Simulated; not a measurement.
# InNb2Se8, PBE: a self-consistent calculation at fixed positions

Program: an electronic-structure code (development build), plane waves with its own PAW datasets. The cell is a crystal's, with a point defect. It was generated, and needn't be a real material.

## Input

Lengths are in Å, energies in eV and positions fractional. Keys for the starting density, mixing and convergence are left out.

```yaml
crystal:
  lattice:
    - [6.583042, -0.111396, 0.139377]
    - [-0.124972, 7.348634, -0.019809]
    - [0.008955, -0.01453, 6.038295]
  atoms:
    - { symbol: In, position: [0.258959, 0.30875, 0.507567] }
    - { symbol: Nb, position: [0.240409, 0.814009, 0.985083] }
    - { symbol: Nb, position: [0.75778, 0.169908, 0.983437] }
    - { symbol: Se, position: [0.876146, 0.393146, 0.242004] }
    - { symbol: Se, position: [0.604712, 0.375989, 0.732483] }
    - { symbol: Se, position: [0.102282, 0.603774, 0.745388] }
    - { symbol: Se, position: [0.408186, 0.599358, 0.274019] }
    - { symbol: Se, position: [0.435011, 0.097239, 0.225069] }
    - { symbol: Se, position: [0.065044, 0.096494, 0.791929] }
    - { symbol: Se, position: [0.557088, 0.894638, 0.778682] }
    - { symbol: Se, position: [0.930526, 0.890435, 0.21231] }
kpoints:
  mp_grid: { grid: [3, 3, 3], shift: [0.5, 0.0, 0.0] }
magnetization:
  spin_polarized: false
scf:
  occupations: { method: fermi_dirac }
  lower_state_search: "off"
hamiltonian:
  pseudopotentials: { kind: paw }
  xc: pbe
basis:
  ecutwfc: 420
```

## Result

- Free energy: -58457.6861 eV per cell, -5314.3351 eV per atom (its zero depends on the PAW datasets)
- Energy extrapolated to zero smearing: -58457.5378 eV per cell
- Valence electrons: 167
- k-points at the start of the run: 14
- Spin: not polarised

Electrons near each atom are the smooth valence density's integral over a sphere (radii in Å: In 1.40, Nb 1.40, Se 1.40). The spheres may overlap, only waves up to 11 Å⁻¹ are summed, and the values aren't ionic charges.

| Atom | Electrons |
|---|---|
| In 1 | 11.45 |
| Nb 2 | 11.47 |
| Nb 3 | 11.52 |
| Se 4 | 14.93 |
| Se 5 | 14.98 |
| Se 6 | 15.08 |
| Se 7 | 14.84 |
| Se 8 | 15.03 |
| Se 9 | 15.18 |
| Se 10 | 14.98 |
| Se 11 | 14.93 |

Long-wave Fourier components of the smooth valence density, as its integral over the cell times exp(-iG·r), in electrons:

| h k l | d, Å | Re | Im |
|---|---|---|---|
| 0 1 0 | 7.345 | 7.27 | -10.6 |
| 1 0 0 | 6.580 | -1.61 | -9.02 |
| 0 0 1 | 6.037 | 18.9 | 2.56 |
| 1 -1 0 | 4.986 | -15.7 | 0.82 |
| 1 1 0 | 4.821 | 17.2 | 5.17 |
| 0 1 -1 | 4.674 | 22.1 | 7.23 |
| 0 1 1 | 4.654 | 24.2 | 11.0 |
| 1 0 1 | 4.499 | 9.59 | 12.2 |
| 1 0 -1 | 4.399 | 3.25 | 8.78 |
| 1 -1 1 | 3.882 | -24.6 | -6.30 |
| 1 -1 -1 | 3.807 | -16.3 | 1.43 |
| 1 1 1 | 3.792 | 19.7 | -3.48 |
| 1 1 -1 | 3.742 | 18.4 | -4.93 |
| 0 2 0 | 3.673 | 7.12 | 6.44 |

This state isn't known to be the ground state.
